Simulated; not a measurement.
# P2HgNi2, PBE: a self-consistent calculation at fixed positions

Program: an electronic-structure code (development build), plane waves with its own PAW datasets. The cell is a known structure type with other elements put in, at an estimated volume. It was generated, and needn't be a real material.

## Input

Lengths are in Å, energies in eV and positions fractional. Keys for the starting density, mixing and convergence are left out.

```yaml
crystal:
  lattice:
    - [0.0, 3.947926, 0.0]
    - [3.947926, 0.0, 0.0]
    - [1.973963, 1.973963, -4.744999]
  atoms:
    - { symbol: P, position: [0.376, 0.376, 0.248] }
    - { symbol: P, position: [0.624, 0.624, 0.752] }
    - { symbol: Hg, position: [0.0, 0.0, 0.0] }
    - { symbol: Ni, position: [0.75, 0.25, 0.5] }
    - { symbol: Ni, position: [0.25, 0.75, 0.5] }
kpoints:
  mp_grid: { grid: [5, 5, 4], shift: [0.5, 0.5, 0.0] }
magnetization:
  spin_polarized: false
scf:
  occupations: { method: fermi_dirac }
  lower_state_search: "off"
hamiltonian:
  pseudopotentials: { kind: paw }
  xc: pbe
basis:
  ecutwfc: 420
```

## Result

- Free energy: -27004.8557 eV per cell, -5400.9711 eV per atom (its zero depends on the PAW datasets)
- Energy extrapolated to zero smearing: -27004.8101 eV per cell
- Valence electrons: 66
- k-points at the start of the run: 33
- Spin: not polarised

Electrons near each atom are the smooth valence density's integral over a sphere (radii in Å: P 1.39, Hg 1.40, Ni 1.38). The spheres may overlap, only waves up to 11 Å⁻¹ are summed, and the values aren't ionic charges.

| Atom | Electrons |
|---|---|
| P 1 | 4.75 |
| P 2 | 4.75 |
| Hg 3 | 18.56 |
| Ni 4 | 17.90 |
| Ni 5 | 17.90 |

Long-wave Fourier components of the smooth valence density, as its integral over the cell times exp(-iG·r), in electrons:

| h k l | d, Å | Re | Im |
|---|---|---|---|
| 0 0 1 | 4.745 | -15.4 | 0.00 |
| 0 1 0 | 3.645 | 10.9 | 0.00 |
| 0 1 1 | 3.645 | 10.9 | 0.00 |
| 1 0 0 | 3.645 | 10.9 | 0.00 |
| 1 0 1 | 3.645 | 10.9 | 0.00 |
| 1 1 1 | 2.792 | -11.6 | 0.00 |
| 1 -1 0 | 2.792 | -11.6 | 0.00 |
| 0 1 2 | 2.469 | 11.7 | 0.00 |
| 0 1 -1 | 2.469 | 11.7 | 0.00 |
| 1 0 2 | 2.469 | 11.7 | 0.00 |
| 1 0 -1 | 2.469 | 11.7 | 0.00 |
| 1 1 0 | 2.406 | 34.0 | 0.00 |
| 1 1 2 | 2.406 | 34.1 | 0.00 |
| 1 -1 1 | 2.406 | 34.1 | 0.00 |

This state isn't known to be the ground state.
